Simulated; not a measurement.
# Fe2Cs2S4, PBE +U with spin-orbit coupling: a self-consistent calculation at fixed positions

Program: an electronic-structure code (development build), plane waves with its own PAW datasets. The cell is a known structure type with other elements put in, at an estimated volume. It was generated, and needn't be a real material.

## Input

Lengths are in Å, energies in eV and positions fractional. Keys for the starting density, mixing and convergence are left out.

```yaml
crystal:
  lattice:
    - [3.62261, 5.958189, 0.0]
    - [3.62261, -5.958189, 0.0]
    - [2.250495, 0.0, -5.301828]
  atoms:
    - { symbol: Fe, position: [0.9967, 0.0033, 0.75], spin: 4, spin_axis: [0.39073, 0.0, -0.9205] }
    - { symbol: Fe, position: [0.0033, 0.9967, 0.25], spin: 4, spin_axis: [0.39073, 0.0, -0.9205] }
    - { symbol: Cs, position: [0.3547, 0.6453, 0.75] }
    - { symbol: Cs, position: [0.6453, 0.3547, 0.25] }
    - { symbol: S, position: [0.28, 0.08, 0.908] }
    - { symbol: S, position: [0.92, 0.72, 0.592] }
    - { symbol: S, position: [0.72, 0.92, 0.092] }
    - { symbol: S, position: [0.08, 0.28, 0.408] }
kpoints:
  mp_grid: { grid: [3, 3, 4], shift: [0.5, 0.5, 0.5] }
magnetization:
  noncollinear: true
  spin_orbit: true
scf:
  occupations: { method: methfessel_paxton, width: 0.084 }
hamiltonian:
  pseudopotentials: { kind: paw_fr }
  xc: pbe
  hubbard:
    projectors: all-electron-ortho-atomic
    sites: [{ species: Fe, l: d, u_eff: 5.77 }]
basis:
  ecutwfc: 420
```

## Result

- Free energy: -23920.3244 eV per cell, -2990.0406 eV per atom (its zero depends on the PAW datasets)
- Energy extrapolated to zero smearing: -23920.3244 eV per cell
- Valence electrons: 74
- k-points at the start of the run: 36 (the crystal's symmetry wasn't imposed)
- Spin: spinor wavefunctions
- Total spin moment of the cell: about (0.0, 0.0, 0.0) μB

Electrons near each atom are the smooth valence density's integral over a sphere (radii in Å: Fe 1.40, Cs 1.40, S 1.32). The spheres may overlap, only waves up to 11 Å⁻¹ are summed, and the values aren't ionic charges. The spin moments are the program's own, under a smooth weight round each atom that overlaps its neighbours', so an atom can show some of a neighbour's spin and they needn't add up to the total.

| Atom | Electrons | Spin moment (x, y, z), μB |
|---|---|---|
| Fe 1 | 15.79 | -1.36, 0.00, -3.17 |
| Fe 2 | 15.79 | 1.36, 0.00, 3.17 |
| Cs 3 | 6.69 | 0.00, 0.00, 0.00 |
| Cs 4 | 6.69 | 0.00, 0.00, 0.00 |
| S 5 | 5.45 | 0.00, 0.00, 0.00 |
| S 6 | 5.45 | 0.00, 0.00, 0.00 |
| S 7 | 5.45 | 0.00, 0.00, 0.00 |
| S 8 | 5.45 | 0.00, 0.00, 0.00 |

Eigenvalues of the Hubbard occupation matrices (spin and orbital together):

- Fe 1 3d: 0.10 0.11 0.27 0.40 0.43 0.99 0.99 0.99 0.99 1.00
- Fe 2 3d: 0.10 0.11 0.27 0.40 0.43 0.99 0.99 0.99 0.99 1.00

Long-wave Fourier components of the smooth valence density, as its integral over the cell times exp(-iG·r), in electrons:

| h k l | d, Å | Re | Im |
|---|---|---|---|
| 1 -1 0 | 5.958 | 31.5 | 0.00 |
| 0 1 0 | 5.820 | 27.4 | 0.00 |
| 1 0 0 | 5.820 | 27.4 | 0.00 |
| 0 1 1 | 4.822 | -2.75 | 0.00 |
| 1 0 1 | 4.822 | 2.75 | 0.00 |
| 1 -1 1 | 3.961 | -2.01 | 0.00 |
| 1 -1 -1 | 3.961 | 2.01 | 0.00 |
| 1 -2 0 | 3.413 | 29.1 | 0.00 |
| 2 -1 0 | 3.413 | 29.1 | 0.00 |
| 0 1 -1 | 3.386 | 12.9 | 0.00 |
| 1 0 -1 | 3.386 | -12.9 | 0.00 |
| 1 1 0 | 3.335 | 23.2 | 0.00 |
| 1 -2 -1 | 3.173 | 4.62 | 0.00 |
| 2 -1 1 | 3.173 | -4.62 | 0.00 |

This state isn't known to be the ground state.
